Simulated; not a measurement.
# As2Pd2Sr, HSE06: a self-consistent calculation at fixed positions

Program: an electronic-structure code (development build), plane waves with its own PAW datasets. The cell is a known structure type with other elements put in, then strained and with its atoms displaced. It was generated, and needn't be a real material.

## Input

Lengths are in Å, energies in eV and positions fractional. Keys for the starting density, mixing and convergence are left out.

```yaml
crystal:
  lattice:
    - [0.005376, 4.254316, 0.018333]
    - [4.256136, 0.005376, 0.064867]
    - [2.056429, 2.10884, -4.903503]
  atoms:
    - { symbol: As, position: [0.372943, 0.401589, 0.210393] }
    - { symbol: As, position: [0.607961, 0.614353, 0.747946] }
    - { symbol: Pd, position: [0.763198, 0.285842, 0.475164] }
    - { symbol: Pd, position: [0.253137, 0.73507, 0.504626] }
    - { symbol: Sr, position: [0.996382, 0.965841, 0.995585] }
kpoints:
  mp_grid: { grid: [3, 3, 2], shift: [0, 0, 0] }
magnetization:
  spin_polarized: false
scf:
  occupations: { method: fermi_dirac }
hamiltonian:
  pseudopotentials: { kind: paw }
  xc: hse06
basis:
  ecutwfc: 420
```

## Result

The hybrid ran on the mesh above. Its free energy and density were then corrected to a 5×5×4 mesh, by adding the change that a PBE run showed between the two meshes.

- Free energy: -27215.6354 eV per cell, -5443.1271 eV per atom (its zero depends on the PAW datasets)
- Valence electrons: 76
- k-points at the start of the run: 10
- Spin: not polarised

Electrons near each atom are the smooth valence density's integral over a sphere (radii in Å: As 1.40, Pd 1.40, Sr 1.40). The spheres may overlap, only waves up to 11 Å⁻¹ are summed, and the values aren't ionic charges.

| Atom | Electrons |
|---|---|
| As 1 | 14.47 |
| As 2 | 14.57 |
| Pd 3 | 17.61 |
| Pd 4 | 17.60 |
| Sr 5 | 8.15 |

Long-wave Fourier components of the smooth valence density, as its integral over the cell times exp(-iG·r), in electrons:

| h k l | d, Å | Re | Im |
|---|---|---|---|
| 0 0 1 | 4.943 | -20.1 | -1.33 |
| 0 1 0 | 3.952 | -16.8 | 2.52 |
| 1 0 0 | 3.920 | -10.2 | -0.95 |
| 1 0 1 | 3.896 | -9.48 | -2.99 |
| 0 1 1 | 3.866 | -8.64 | 0.14 |
| 1 1 1 | 3.012 | 1.02 | 5.32 |
| 1 -1 0 | 3.005 | 1.17 | 0.99 |
| 0 1 -1 | 2.644 | 18.4 | -1.69 |
| 1 0 -1 | 2.616 | 11.8 | -0.48 |
| 1 1 0 | 2.604 | 26.8 | -1.46 |
| 1 0 2 | 2.595 | 10.2 | 3.26 |
| 1 -1 1 | 2.585 | 26.9 | 1.74 |
| 0 1 2 | 2.568 | 14.9 | 3.34 |
| 1 -1 -1 | 2.550 | 24.6 | -1.81 |

This state isn't known to be the ground state.
